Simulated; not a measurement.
# O7Mg2P2, a composed functional: a self-consistent calculation at fixed positions

Program: an electronic-structure code (development build), plane waves with its own PAW datasets. The cell is strained, with displaced atoms. It was generated, and needn't be a real material.

## Input

Lengths are in Å, energies in eV and positions fractional. Keys for the starting density, mixing and convergence are left out.

```yaml
crystal:
  lattice:
    - [3.229943, 4.292153, -0.117598]
    - [3.147645, -4.227646, 0.047271]
    - [1.125579, 0.098009, -4.357314]
  atoms:
    - { symbol: O, position: [0.005597, 0.997934, 0.005966] }
    - { symbol: O, position: [0.408076, 0.078782, 0.274566] }
    - { symbol: O, position: [0.927165, 0.612501, 0.699779] }
    - { symbol: O, position: [0.642209, 0.964782, 0.71758] }
    - { symbol: O, position: [0.065773, 0.381269, 0.306546] }
    - { symbol: Mg, position: [0.317232, 0.705329, 0.495766] }
    - { symbol: Mg, position: [0.686147, 0.287915, 0.494758] }
    - { symbol: P, position: [0.213909, 0.223577, 0.133473] }
    - { symbol: P, position: [0.783662, 0.783913, 0.896178] }
    - { symbol: O, position: [0.405154, 0.398205, 0.786287] }
    - { symbol: O, position: [0.593586, 0.596103, 0.259216] }
kpoints:
  mp_grid: { grid: [4, 4, 4], shift: [0.5, 0.5, 0.0] }
magnetization:
  spin_polarized: false
scf:
  occupations: { method: fermi_dirac }
  lower_state_search: "off"
hamiltonian:
  pseudopotentials: { kind: paw }
  xc:
    exchange: { pbe: { weight: 1.0, kappa: 0.866, mu: 0.236 } }
    correlation: pbe
basis:
  ecutwfc: 420
```

## Result

- Free energy: -9361.4177 eV per cell, -851.0380 eV per atom (its zero depends on the PAW datasets)
- Energy extrapolated to zero smearing: -9361.4177 eV per cell
- Valence electrons: 72
- k-points at the start of the run: 32
- Spin: not polarised

Electrons near each atom are the smooth valence density's integral over a sphere (radii in Å: O 0.95, Mg 1.40, P 1.39). The spheres may overlap, only waves up to 11 Å⁻¹ are summed, and the values aren't ionic charges.

| Atom | Electrons |
|---|---|
| O 1 | 6.02 |
| O 2 | 5.86 |
| O 3 | 5.86 |
| O 4 | 5.89 |
| O 5 | 5.98 |
| Mg 6 | 9.67 |
| Mg 7 | 10.11 |
| P 8 | 8.43 |
| P 9 | 7.95 |
| O 10 | 5.81 |
| O 11 | 5.79 |

Long-wave Fourier components of the smooth valence density, as its integral over the cell times exp(-iG·r), in electrons:

| h k l | d, Å | Re | Im |
|---|---|---|---|
| 1 0 0 | 5.011 | -7.29 | 1.39 |
| 0 1 0 | 4.968 | -4.73 | -1.80 |
| 0 0 1 | 4.342 | -11.5 | -1.09 |
| 1 -1 0 | 4.257 | -0.57 | 0.24 |
| 1 0 1 | 3.746 | 1.52 | -0.05 |
| 0 1 1 | 3.623 | 2.81 | 0.25 |
| 1 -1 1 | 3.101 | 21.0 | -0.93 |
| 1 1 0 | 3.079 | 1.99 | 2.32 |
| 0 1 -1 | 3.002 | 14.1 | -0.58 |
| 1 -1 -1 | 2.982 | 20.0 | -0.94 |
| 1 0 -1 | 2.956 | 14.7 | -2.10 |
| 1 1 1 | 2.892 | -21.2 | 0.93 |
| 2 -1 0 | 2.586 | 7.56 | -0.36 |
| 1 -2 0 | 2.568 | 4.96 | -0.70 |

This state isn't known to be the ground state.
